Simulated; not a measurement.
# ZnBiO6Sr2, a composed functional: a self-consistent calculation at fixed positions

Program: an electronic-structure code (development build), plane waves with its own PAW datasets. The cell is a known structure type with other elements put in, then strained and with its atoms displaced. It was generated, and needn't be a real material.

## Input

Lengths are in Å, energies in eV and positions fractional. Keys for the starting density, mixing and convergence are left out.

```yaml
crystal:
  lattice:
    - [0.01046, 4.065675, 4.079384]
    - [4.033136, -0.016287, 4.106131]
    - [4.029369, 4.088655, -0.01252]
  atoms:
    - { symbol: Zn, position: [0.505514, 0.494393, 0.49529] }
    - { symbol: Bi, position: [0.002805, 0.010885, 0.990957] }
    - { symbol: O, position: [0.743287, 0.26738, 0.27106] }
    - { symbol: O, position: [0.278833, 0.73387, 0.257842] }
    - { symbol: O, position: [0.293144, 0.727288, 0.730176] }
    - { symbol: O, position: [0.730922, 0.281094, 0.706791] }
    - { symbol: O, position: [0.272977, 0.283163, 0.730362] }
    - { symbol: O, position: [0.734416, 0.713644, 0.283264] }
    - { symbol: Sr, position: [0.252947, 0.246116, 0.252548] }
    - { symbol: Sr, position: [0.747532, 0.736293, 0.760507] }
kpoints:
  mp_grid: { grid: [4, 4, 4], shift: [0.5, 0.5, 0.5] }
magnetization:
  spin_polarized: false
scf:
  occupations: { method: fermi_dirac }
  lower_state_search: "off"
hamiltonian:
  pseudopotentials: { kind: paw }
  xc: { exchange: r2scan, correlation: pbesol }
basis:
  ecutwfc: 500
```

## Result

- Free energy: -26301.1952 eV per cell, -2630.1195 eV per atom (its zero depends on the PAW datasets)
- Energy extrapolated to zero smearing: -26301.1367 eV per cell
- Valence electrons: 83
- k-points at the start of the run: 32
- Spin: not polarised

Electrons near each atom are the smooth valence density's integral over a sphere (radii in Å: Zn 1.40, Bi 1.40, O 0.95, Sr 1.40). The spheres may overlap, only waves up to 11 Å⁻¹ are summed, and the values aren't ionic charges.

| Atom | Electrons |
|---|---|
| Zn 1 | 13.49 |
| Bi 2 | 12.78 |
| O 3 | 5.72 |
| O 4 | 5.68 |
| O 5 | 5.67 |
| O 6 | 5.70 |
| O 7 | 5.71 |
| O 8 | 5.67 |
| Sr 9 | 7.97 |
| Sr 10 | 7.97 |

Long-wave Fourier components of the smooth valence density, as its integral over the cell times exp(-iG·r), in electrons:

| h k l | d, Å | Re | Im |
|---|---|---|---|
| 0 1 0 | 4.717 | -4.81 | -1.06 |
| 0 0 1 | 4.711 | -3.61 | 0.19 |
| 1 1 1 | 4.692 | -3.41 | -0.47 |
| 1 0 0 | 4.676 | -3.89 | 0.41 |
| 1 1 0 | 4.099 | 18.1 | -3.25 |
| 1 0 1 | 4.085 | 18.0 | -1.86 |
| 0 1 1 | 4.026 | 17.8 | 0.52 |
| 0 1 -1 | 2.908 | 16.6 | 1.04 |
| 2 1 1 | 2.880 | 16.0 | -1.48 |
| 1 2 1 | 2.877 | 16.2 | 1.42 |
| 1 1 2 | 2.870 | 16.1 | -0.70 |
| 1 0 -1 | 2.867 | 16.0 | -1.18 |
| 1 -1 0 | 2.865 | 16.0 | 0.03 |
| 1 2 0 | 2.475 | 1.66 | -1.00 |

This state isn't known to be the ground state.
